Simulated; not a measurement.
# Ho2Ni10, PBE: a self-consistent calculation at fixed positions

Program: an electronic-structure code (development build), plane waves with its own PAW datasets. The cell matches entry 1537728 of the Crystallography Open Database, at 0.995 times its volume per atom.

## Input

Lengths are in Å, energies in eV and positions fractional. Keys for the starting density, mixing and convergence are left out.

```yaml
crystal:
  lattice:
    - [2.42930656, 4.20768674, 0.0]
    - [-2.42930656, 4.20768674, 3.95916573]
    - [4.85861312, 0.0, 3.95916573]
  atoms:
    - { symbol: Ho, position: [0.0, 0.0, 0.0], spin: 4.0 }
    - { symbol: Ho, position: [0.5, 0.5, 0.5], spin: 4.0 }
    - { symbol: Ni, position: [0.0, 0.6667, 0.3333], spin: 2.0 }
    - { symbol: Ni, position: [0.5, 0.1667, 0.8333], spin: 2.0 }
    - { symbol: Ni, position: [0.49995, 0.83335, 0.16665], spin: 2.0 }
    - { symbol: Ni, position: [0.99995, 0.33335, 0.66665], spin: 2.0 }
    - { symbol: Ni, position: [0.0, 0.0, 0.5], spin: 2.0 }
    - { symbol: Ni, position: [0.5, 0.5, 0.0], spin: 2.0 }
    - { symbol: Ni, position: [0.25, 0.25, 0.25], spin: 2.0 }
    - { symbol: Ni, position: [0.75, 0.75, 0.75], spin: 2.0 }
    - { symbol: Ni, position: [0.0, 0.5, 0.0], spin: 2.0 }
    - { symbol: Ni, position: [0.5, 0.0, 0.5], spin: 2.0 }
kpoints:
  mp_grid: { grid: [4, 3, 3], shift: [0.5, 0.5, 0.5] }
magnetization:
  spin_polarized: true
scf:
  occupations: { method: fermi_dirac, width: 0.1428 }
hamiltonian:
  pseudopotentials: { kind: paw }
  xc: pbe
basis:
  ecutwfc: 420
```

## Result

- Free energy: -81039.6404 eV per cell, -6753.3034 eV per atom (its zero depends on the PAW datasets)
- Energy extrapolated to zero smearing: -81039.0110 eV per cell
- Valence electrons: 222
- k-points at the start of the run: 18 (the crystal's symmetry wasn't imposed)
- Spin: collinear

Electrons near each atom are the smooth valence density's integral over a sphere (radii in Å: Ho 1.40, Ni 1.38). The spheres may overlap, only waves up to 11 Å⁻¹ are summed, and the values aren't ionic charges. The spin moments are the program's own, from other spheres that don't overlap.

| Atom | Electrons | Spin moment, μB |
|---|---|---|
| Ho 1 | 18.94 | 3.73 |
| Ho 2 | 18.94 | 3.73 |
| Ni 3 | 17.95 | 0.17 |
| Ni 4 | 17.95 | 0.17 |
| Ni 5 | 17.95 | 0.17 |
| Ni 6 | 17.95 | 0.17 |
| Ni 7 | 17.96 | 0.18 |
| Ni 8 | 17.96 | 0.18 |
| Ni 9 | 17.96 | 0.18 |
| Ni 10 | 17.96 | 0.18 |
| Ni 11 | 17.96 | 0.18 |
| Ni 12 | 17.96 | 0.18 |

Long-wave Fourier components of the smooth valence density, as its integral over the cell times exp(-iG·r), in electrons:

| h k l | d, Å | Re | Im |
|---|---|---|---|
| 1 1 0 | 4.208 | -29.3 | 0.00 |
| 0 1 -1 | 4.208 | -29.3 | 0.01 |
| 1 0 1 | 4.208 | -29.3 | -0.01 |
| 0 1 1 | 3.959 | 1.43 | 0.00 |
| 1 0 -1 | 2.883 | 26.2 | 0.00 |
| 1 2 1 | 2.883 | 26.2 | 0.00 |
| 0 0 2 | 2.883 | 26.2 | -0.01 |
| 0 2 0 | 2.883 | 26.2 | 0.01 |
| 1 -1 0 | 2.883 | 26.2 | -0.01 |
| 1 1 2 | 2.883 | 26.2 | -0.01 |
| 1 2 -1 | 2.429 | 46.8 | -0.02 |
| 2 1 1 | 2.429 | 46.8 | 0.02 |
| 1 -1 2 | 2.429 | 46.8 | 0.03 |
| 2 2 0 | 2.104 | 63.1 | 0.00 |

This state isn't known to be the ground state. An open f shell has many self-consistent states, and a run often ends in a higher one.
